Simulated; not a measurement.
# Nb2Cr2F12, a composed functional +U: a self-consistent calculation at fixed positions

Program: an electronic-structure code (development build), plane waves with its own PAW datasets. The cell is a slab in vacuum. It was generated, and needn't be a real material.

## Input

Lengths are in Å, energies in eV and positions fractional. Keys for the starting density, mixing and convergence are left out.

```yaml
crystal:
  lattice:
    - [13.569071, 0.0, 0.0]
    - [0.114799, 5.67776, 0.0]
    - [0.0, 0.0, 20.37848589]
  atoms:
    - { symbol: Nb, position: [0.680886, 0.449357, 0.48888604], spin: 1.0 }
    - { symbol: Nb, position: [0.348782, 0.959282, 0.58289345], spin: 1.0 }
    - { symbol: Cr, position: [0.184129, 0.49093, 0.4976979], spin: 3.0 }
    - { symbol: Cr, position: [0.849845, 0.968235, 0.58224734], spin: 3.0 }
    - { symbol: F, position: [0.089695, 0.228441, 0.45076737], spin: 0.0 }
    - { symbol: F, position: [0.755299, 0.726995, 0.53114866], spin: 0.0 }
    - { symbol: F, position: [0.59148, 0.713384, 0.44762002], spin: 0.0 }
    - { symbol: F, position: [0.262953, 0.23905, 0.54557076], spin: 0.0 }
    - { symbol: F, position: [0.611935, 0.216034, 0.45569019], spin: 0.0 }
    - { symbol: F, position: [0.269094, 0.752492, 0.54541735], spin: 0.0 }
    - { symbol: F, position: [0.092895, 0.739532, 0.44914118], spin: 0.0 }
    - { symbol: F, position: [0.762497, 0.204187, 0.53296307], spin: 0.0 }
    - { symbol: F, position: [0.944201, 0.968647, 0.48511028], spin: 0.0 }
    - { symbol: F, position: [0.613683, 0.485423, 0.57021909], spin: 0.0 }
    - { symbol: F, position: [0.766983, 0.431942, 0.41710655], spin: 0.0 }
    - { symbol: F, position: [0.420871, 0.930128, 0.50834602], spin: 0.0 }
kpoints:
  mp_grid: { grid: [2, 3, 1], shift: [0.0, 0.0, 0.0] }
magnetization:
  spin_polarized: true
scf:
  occupations: { method: fermi_dirac }
hamiltonian:
  pseudopotentials: { kind: paw }
  xc: { exchange: { rpw86: 0.61, rpbe: 0.39 }, correlation: pbe }
  hubbard:
    projectors: all-electron-ortho-atomic
    sites: [{ species: Cr, l: d, u_eff: 2.93 }]
efield:
  axis: 3
  dipole_correction: true
basis:
  ecutwfc: 420
```

## Result

- Free energy: -25702.0738 eV per cell, -1606.3796 eV per atom (its zero depends on the PAW datasets)
- Energy extrapolated to zero smearing: -25701.9549 eV per cell
- Valence electrons: 138
- k-points at the start of the run: 4
- Spin: collinear
- Total spin moment of the cell: about 10.0 μB

Electrons near each atom are the smooth valence density's integral over a sphere (radii in Å: Nb 1.40, Cr 1.40, F 0.96). The spheres may overlap, only waves up to 11 Å⁻¹ are summed, and the values aren't ionic charges. The spin moments are the program's own, from other spheres that don't overlap.

| Atom | Electrons | Spin moment, μB |
|---|---|---|
| Nb 1 | 12.18 | 0.01 |
| Nb 2 | 11.96 | 0.68 |
| Cr 3 | 12.84 | 3.11 |
| Cr 4 | 12.75 | 3.40 |
| F 5 | 6.51 | -0.27 |
| F 6 | 6.71 | 0.01 |
| F 7 | 6.63 | 0.00 |
| F 8 | 6.72 | 0.03 |
| F 9 | 6.76 | 0.00 |
| F 10 | 6.82 | 0.04 |
| F 11 | 6.54 | -0.23 |
| F 12 | 6.76 | 0.00 |
| F 13 | 6.47 | -0.38 |
| F 14 | 6.73 | 0.00 |
| F 15 | 6.69 | 0.00 |
| F 16 | 6.72 | 0.03 |

Long-wave Fourier components of the smooth valence density, as its integral over the cell times exp(-iG·r), in electrons:

| h k l | d, Å | Re | Im |
|---|---|---|---|
| 0 0 1 | 20.378 | -129 | 9.02 |
| 1 0 0 | 13.566 | -2.94 | 11.2 |
| 1 0 1 | 11.293 | 5.74 | -13.5 |
| 1 0 -1 | 11.293 | -0.72 | -6.26 |
| 0 0 2 | 10.189 | 106 | -14.8 |
| 1 0 2 | 8.147 | -6.89 | 12.7 |
| 1 0 -2 | 8.147 | 4.04 | -0.06 |
| 0 0 3 | 6.793 | -74.4 | 15.6 |
| 2 0 0 | 6.783 | -36.4 | -11.7 |
| 2 0 1 | 6.436 | 17.5 | 4.02 |
| 2 0 -1 | 6.436 | 50.4 | 22.0 |
| 1 0 3 | 6.074 | 6.40 | -9.16 |
| 1 0 -3 | 6.074 | -6.12 | 6.52 |
| 0 1 0 | 5.678 | 1.92 | 2.32 |

This state isn't known to be the ground state.
